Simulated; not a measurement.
# Sn4Co2, revPBE: a self-consistent calculation at fixed positions

Program: an electronic-structure code (development build), plane waves with its own PAW datasets. The cell is a slab in vacuum. It was generated, and needn't be a real material.

## Input

Lengths are in Å, energies in eV and positions fractional. Keys for the starting density, mixing and convergence are left out.

```yaml
crystal:
  lattice:
    - [5.291436, 0.0, 0.0]
    - [-2.514381, -4.657996, 0.0]
    - [0.0, 0.0, 15.875587]
  atoms:
    - { symbol: Sn, position: [0.081758, 0.58733, 0.045264] }
    - { symbol: Sn, position: [0.91734, 0.772929, 0.238841] }
    - { symbol: Sn, position: [0.573092, 0.08204, 0.142043] }
    - { symbol: Sn, position: [0.226553, 0.445317, 0.240437] }
    - { symbol: Co, position: [0.073765, 0.089022, 0.101703] }
    - { symbol: Co, position: [0.589872, 0.588464, 0.0974] }
kpoints:
  mp_grid: { grid: [4, 4, 1], shift: [0.5, 0.5, 0.0] }
magnetization:
  spin_polarized: false
scf:
  occupations: { method: fermi_dirac }
  lower_state_search: "off"
hamiltonian:
  pseudopotentials: { kind: paw }
  xc: revpbe
basis:
  ecutwfc: 420
```

## Result

- Free energy: -34378.5775 eV per cell, -5729.7629 eV per atom (its zero depends on the PAW datasets)
- Energy extrapolated to zero smearing: -34378.4340 eV per cell
- Valence electrons: 90
- k-points at the start of the run: 8
- Spin: not polarised

Electrons near each atom are the smooth valence density's integral over a sphere (radii in Å: Sn 1.40, Co 1.39). The spheres may overlap, only waves up to 11 Å⁻¹ are summed, and the values aren't ionic charges.

| Atom | Electrons |
|---|---|
| Sn 1 | 12.17 |
| Sn 2 | 12.23 |
| Sn 3 | 12.22 |
| Sn 4 | 12.18 |
| Co 5 | 16.53 |
| Co 6 | 16.48 |

Long-wave Fourier components of the smooth valence density, as its integral over the cell times exp(-iG·r), in electrons:

| h k l | d, Å | Re | Im |
|---|---|---|---|
| 0 0 1 | 15.876 | 50.7 | -61.4 |
| 0 0 2 | 7.938 | -7.01 | -53.3 |
| 0 0 3 | 5.292 | -16.4 | -20.5 |
| 0 1 0 | 4.658 | -8.47 | 7.34 |
| 1 0 0 | 4.656 | 11.4 | -4.53 |
| 1 -1 0 | 4.545 | 16.9 | 2.36 |
| 0 1 1 | 4.470 | 0.66 | 6.21 |
| 0 1 -1 | 4.470 | -7.81 | -0.97 |
| 1 0 1 | 4.468 | 1.56 | -7.82 |
| 1 0 -1 | 4.468 | 6.44 | 5.56 |
| 1 -1 1 | 4.370 | 9.86 | -14.2 |
| 1 -1 -1 | 4.370 | 5.44 | 14.8 |
| 0 1 2 | 4.017 | -2.87 | -3.83 |
| 0 1 -2 | 4.017 | -0.49 | 2.45 |

This state isn't known to be the ground state.
